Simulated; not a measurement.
# Yb2S6Te2, PBE with on-site exact exchange: a self-consistent calculation at fixed positions

Program: an electronic-structure code (development build), plane waves with its own PAW datasets. The cell is a known structure type with other elements put in, at an estimated volume. It was generated, and needn't be a real material.

## Input

Lengths are in Å, energies in eV and positions fractional. Keys for the starting density, mixing and convergence are left out.

```yaml
crystal:
  lattice:
    - [6.53825207, 0.0, 0.0]
    - [3.26912603, -5.6672201, 0.0]
    - [2.18604744, 0.0, -7.07946027]
  atoms:
    - { symbol: Yb, position: [0.333, 0.334, 0.0], spin: 1.0 }
    - { symbol: Yb, position: [0.667, 0.666, 0.0], spin: 1.0 }
    - { symbol: S, position: [0.751, 0.0, 0.753] }
    - { symbol: S, position: [0.249, 0.0, 0.247] }
    - { symbol: Te, position: [0.057, 0.0, 0.829] }
    - { symbol: Te, position: [0.943, 0.0, 0.171] }
    - { symbol: S, position: [0.414, 0.668, 0.752] }
    - { symbol: S, position: [0.918, 0.668, 0.248] }
    - { symbol: S, position: [0.586, 0.332, 0.248] }
    - { symbol: S, position: [0.082, 0.332, 0.752] }
kpoints:
  mp_grid: { grid: [4, 3, 3], shift: [0.0, 0.5, 0.5] }
magnetization:
  spin_polarized: true
scf:
  occupations: { method: fermi_dirac }
hamiltonian:
  pseudopotentials: { kind: paw }
  xc: pbe
  hubbard:
    projectors: all-electron-ortho-atomic
    sites: [{ species: Yb, l: f, exx: { coeff: 0.12 } }]
basis:
  ecutwfc: 420
```

## Result

- Free energy: -46934.4339 eV per cell, -4693.4434 eV per atom (its zero depends on the PAW datasets)
- Energy extrapolated to zero smearing: -46934.3047 eV per cell
- Valence electrons: 116
- k-points at the start of the run: 19
- Spin: collinear
- Total spin moment of the cell: about 0.7 μB

Electrons near each atom are the smooth valence density's integral over a sphere (radii in Å: Yb 1.40, S 1.32, Te 1.40). The spheres may overlap, only waves up to 11 Å⁻¹ are summed, and the values aren't ionic charges. The spin moments are the program's own, from other spheres that don't overlap.

| Atom | Electrons | Spin moment, μB |
|---|---|---|
| Yb 1 | 22.05 | 0.30 |
| Yb 2 | 22.05 | 0.30 |
| S 3 | 5.47 | 0.01 |
| S 4 | 5.47 | 0.01 |
| Te 5 | 14.72 | 0.01 |
| Te 6 | 14.72 | 0.01 |
| S 7 | 5.46 | 0.01 |
| S 8 | 5.46 | 0.01 |
| S 9 | 5.46 | 0.01 |
| S 10 | 5.46 | 0.01 |

Long-wave Fourier components of the smooth valence density, as its integral over the cell times exp(-iG·r), in electrons:

| h k l | d, Å | Re | Im |
|---|---|---|---|
| 0 0 1 | 7.080 | 57.8 | 0.00 |
| 0 1 0 | 5.667 | 5.41 | 0.00 |
| 1 0 0 | 5.471 | 3.90 | 0.00 |
| 1 1 0 | 5.471 | 3.90 | 0.00 |
| 1 0 1 | 4.999 | -1.12 | 0.00 |
| 1 1 1 | 4.999 | -1.12 | 0.00 |
| 0 1 1 | 4.424 | -8.24 | 0.00 |
| 0 1 -1 | 4.424 | -8.24 | 0.00 |
| 1 0 -1 | 3.872 | -15.5 | 0.00 |
| 1 1 -1 | 3.872 | -15.5 | 0.00 |
| 0 0 2 | 3.540 | 4.43 | 0.00 |
| 1 0 2 | 3.400 | -22.2 | 0.00 |
| 1 1 2 | 3.400 | -22.2 | 0.00 |
| 1 -1 0 | 3.233 | 52.6 | 0.00 |

This state isn't known to be the ground state.
